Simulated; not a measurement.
# GeRuSe3, a composed functional: a self-consistent calculation at fixed positions

Program: an electronic-structure code (development build), plane waves with its own PAW datasets. The cell is a known structure type with other elements put in, at an estimated volume. It was generated, and needn't be a real material.

## Input

Lengths are in Å, energies in eV and positions fractional. Keys for the starting density, mixing and convergence are left out.

```yaml
crystal:
  lattice:
    - [4.92936, 0.0, 0.0]
    - [0.0, 4.92936, 0.0]
    - [0.0, 0.0, 4.92936]
  atoms:
    - { symbol: Ge, position: [0.0, 0.0, 0.0] }
    - { symbol: Ru, position: [0.5, 0.5, 0.5] }
    - { symbol: Se, position: [0.5, 0.0, 0.0] }
    - { symbol: Se, position: [0.0, 0.5, 0.0] }
    - { symbol: Se, position: [0.0, 0.0, 0.5] }
kpoints:
  mp_grid: { grid: [4, 4, 4], shift: [0.0, 0.0, 0.0] }
magnetization:
  spin_polarized: false
scf:
  occupations: { method: methfessel_paxton, width: 0.0241 }
  lower_state_search: "off"
hamiltonian:
  pseudopotentials: { kind: paw }
  xc:
    exchange: { pbe: { weight: 1.0, kappa: 0.58, mu: 0.2169 } }
    correlation: lyp
basis:
  ecutwfc: 420
```

## Result

- Free energy: -26543.4676 eV per cell, -5308.6935 eV per atom (its zero depends on the PAW datasets)
- Energy extrapolated to zero smearing: -26543.4676 eV per cell
- Valence electrons: 78
- k-points at the start of the run: 10
- Spin: not polarised

Electrons near each atom are the smooth valence density's integral over a sphere (radii in Å: Ge 1.40, Ru 1.40, Se 1.40). The spheres may overlap, only waves up to 11 Å⁻¹ are summed, and the values aren't ionic charges.

| Atom | Electrons |
|---|---|
| Ge 1 | 13.22 |
| Ru 2 | 14.39 |
| Se 3 | 14.92 |
| Se 4 | 14.92 |
| Se 5 | 14.92 |

Long-wave Fourier components of the smooth valence density, as its integral over the cell times exp(-iG·r), in electrons:

| h k l | d, Å | Re | Im |
|---|---|---|---|
| 0 0 1 | 4.929 | 12.4 | 0.00 |
| 0 1 0 | 4.929 | 12.4 | 0.00 |
| 1 0 0 | 4.929 | 12.4 | 0.00 |
| 0 1 1 | 3.486 | 9.26 | 0.00 |
| 0 1 -1 | 3.486 | 9.26 | 0.00 |
| 1 0 1 | 3.486 | 9.26 | 0.00 |
| 1 0 -1 | 3.486 | 9.26 | 0.00 |
| 1 1 0 | 3.486 | 9.26 | 0.00 |
| 1 -1 0 | 3.486 | 9.26 | 0.00 |
| 1 1 1 | 2.846 | -31.2 | 0.00 |
| 1 1 -1 | 2.846 | -31.2 | 0.00 |
| 1 -1 1 | 2.846 | -31.2 | 0.00 |
| 1 -1 -1 | 2.846 | -31.2 | 0.00 |
| 0 0 2 | 2.465 | 44.7 | 0.00 |

This state isn't known to be the ground state.
